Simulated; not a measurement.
# CH4, r2SCAN: a self-consistent calculation at fixed positions

Program: an electronic-structure code (development build), plane waves with its own PAW datasets. The system is an isolated atom, molecule or cluster in a periodic box.

## Input

Lengths are in Å, energies in eV and positions fractional. Keys for the starting density, mixing and convergence are left out.

```yaml
crystal:
  lattice:
    - [10.149336, 0.0, 0.0]
    - [0.0, 10.164778, 0.0]
    - [0.0, 0.0, 10.140912]
  atoms:
    - { symbol: C, position: [0.491502801, 0.476852368, 0.537896087] }
    - { symbol: H, position: [0.422711427, 0.422069249, 0.534418373] }
    - { symbol: H, position: [0.469928285, 0.577930751, 0.537552283] }
    - { symbol: H, position: [0.577288573, 0.459524257, 0.576937444] }
    - { symbol: H, position: [0.518947776, 0.485637346, 0.423062556] }
kpoints:
  mp_grid: { grid: [1, 1, 1], shift: [0.0, 0.0, 0.0] }
magnetization:
  spin_polarized: false
scf:
  occupations: { method: fermi_dirac }
  lower_state_search: "off"
hamiltonian:
  pseudopotentials: { kind: paw }
  xc: r2scan
basis:
  ecutwfc: 500
```

## Result

- Free energy: -314.9390 eV per cell, -62.9878 eV per atom (its zero depends on the PAW datasets)
- Energy extrapolated to zero smearing: -314.9390 eV per cell
- Valence electrons: 8
- k-points at the start of the run: 1
- Spin: not polarised

Electrons near each atom are the smooth valence density's integral over a sphere (radii in Å: C 1.06, H 0.66). The spheres may overlap, only waves up to 11 Å⁻¹ are summed, and the values aren't ionic charges.

| Atom | Electrons |
|---|---|
| C 1 | 4.90 |
| H 2 | 1.16 |
| H 3 | 0.92 |
| H 4 | 1.03 |
| H 5 | 0.76 |

Long-wave Fourier components of the smooth valence density, as its integral over the cell times exp(-iG·r), in electrons:

| h k l | d, Å | Re | Im |
|---|---|---|---|
| 0 1 0 | 10.165 | -7.39 | -0.89 |
| 1 0 0 | 10.149 | -7.44 | -0.27 |
| 0 0 1 | 10.141 | -7.28 | 1.34 |
| 1 1 0 | 7.182 | 6.86 | 1.01 |
| 1 -1 0 | 7.182 | 6.90 | -0.58 |
| 0 1 1 | 7.179 | 6.90 | -0.42 |
| 0 1 -1 | 7.179 | 6.55 | 2.03 |
| 1 0 1 | 7.174 | 6.84 | -0.93 |
| 1 0 -1 | 7.174 | 6.73 | 1.52 |
| 1 1 1 | 5.861 | -6.43 | 0.17 |
| 1 1 -1 | 5.861 | -6.05 | -2.08 |
| 1 -1 1 | 5.861 | -6.19 | 1.58 |
| 1 -1 -1 | 5.861 | -6.41 | -0.62 |
| 0 2 0 | 5.082 | 5.81 | 1.54 |

This state isn't known to be the ground state.
